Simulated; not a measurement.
# YI, a composed functional: a self-consistent calculation at fixed positions

Program: an electronic-structure code (development build), plane waves with its own PAW datasets. The cell is a known structure type with other elements put in, then strained and with its atoms displaced. It was generated, and needn't be a real material.

## Input

Lengths are in Å, energies in eV and positions fractional. Keys for the starting density, mixing and convergence are left out.

```yaml
crystal:
  lattice:
    - [3.890121, 0.083385, 0.058317]
    - [0.083385, 3.975405, -0.066232]
    - [0.058317, -0.066232, 3.949026]
  atoms:
    - { symbol: "Y", position: [0.447641, 0.565426, 0.494103] }
    - { symbol: I, position: [0.033597, 0.988982, 0.861925] }
kpoints:
  mp_grid: { grid: [5, 5, 5], shift: [0.5, 0.5, 0.5] }
magnetization:
  spin_polarized: false
scf:
  occupations: { method: cold, width: 0.0499 }
  lower_state_search: "off"
hamiltonian:
  pseudopotentials: { kind: paw }
  xc:
    exchange: { pbe: { weight: 1.0, kappa: 0.617, mu: 0.1081 } }
    correlation: lyp
basis:
  ecutwfc: 420
```

## Result

- Free energy: -11177.1538 eV per cell, -5588.5769 eV per atom (its zero depends on the PAW datasets)
- Energy extrapolated to zero smearing: -11177.1542 eV per cell
- Valence electrons: 28
- k-points at the start of the run: 63
- Spin: not polarised

Electrons near each atom are the smooth valence density's integral over a sphere (radii in Å: Y 1.40, I 1.40). The spheres may overlap, only waves up to 11 Å⁻¹ are summed, and the values aren't ionic charges.

| Atom | Electrons |
|---|---|
| Y 1 | 8.99 |
| I 2 | 15.21 |

Long-wave Fourier components of the smooth valence density, as its integral over the cell times exp(-iG·r), in electrons:

| h k l | d, Å | Re | Im |
|---|---|---|---|
| 0 1 0 | 3.971 | 5.98 | 3.65 |
| 0 0 1 | 3.946 | 1.09 | 9.18 |
| 1 0 0 | 3.886 | 5.50 | -4.78 |
| 0 1 -1 | 2.848 | 11.2 | -9.06 |
| 1 1 0 | 2.839 | 14.4 | -1.76 |
| 1 0 1 | 2.812 | 12.1 | 7.56 |
| 0 1 1 | 2.752 | 9.86 | 5.78 |
| 1 0 -1 | 2.727 | 8.75 | -6.80 |
| 1 -1 0 | 2.719 | 12.2 | 0.58 |
| 1 1 -1 | 2.307 | 0.49 | -6.12 |
| 1 1 1 | 2.302 | 2.14 | 5.29 |
| 1 -1 1 | 2.288 | 3.84 | 1.71 |
| 1 -1 -1 | 2.193 | 0.46 | -8.65 |
| 0 2 0 | 1.986 | 8.30 | -1.23 |

This state isn't known to be the ground state.
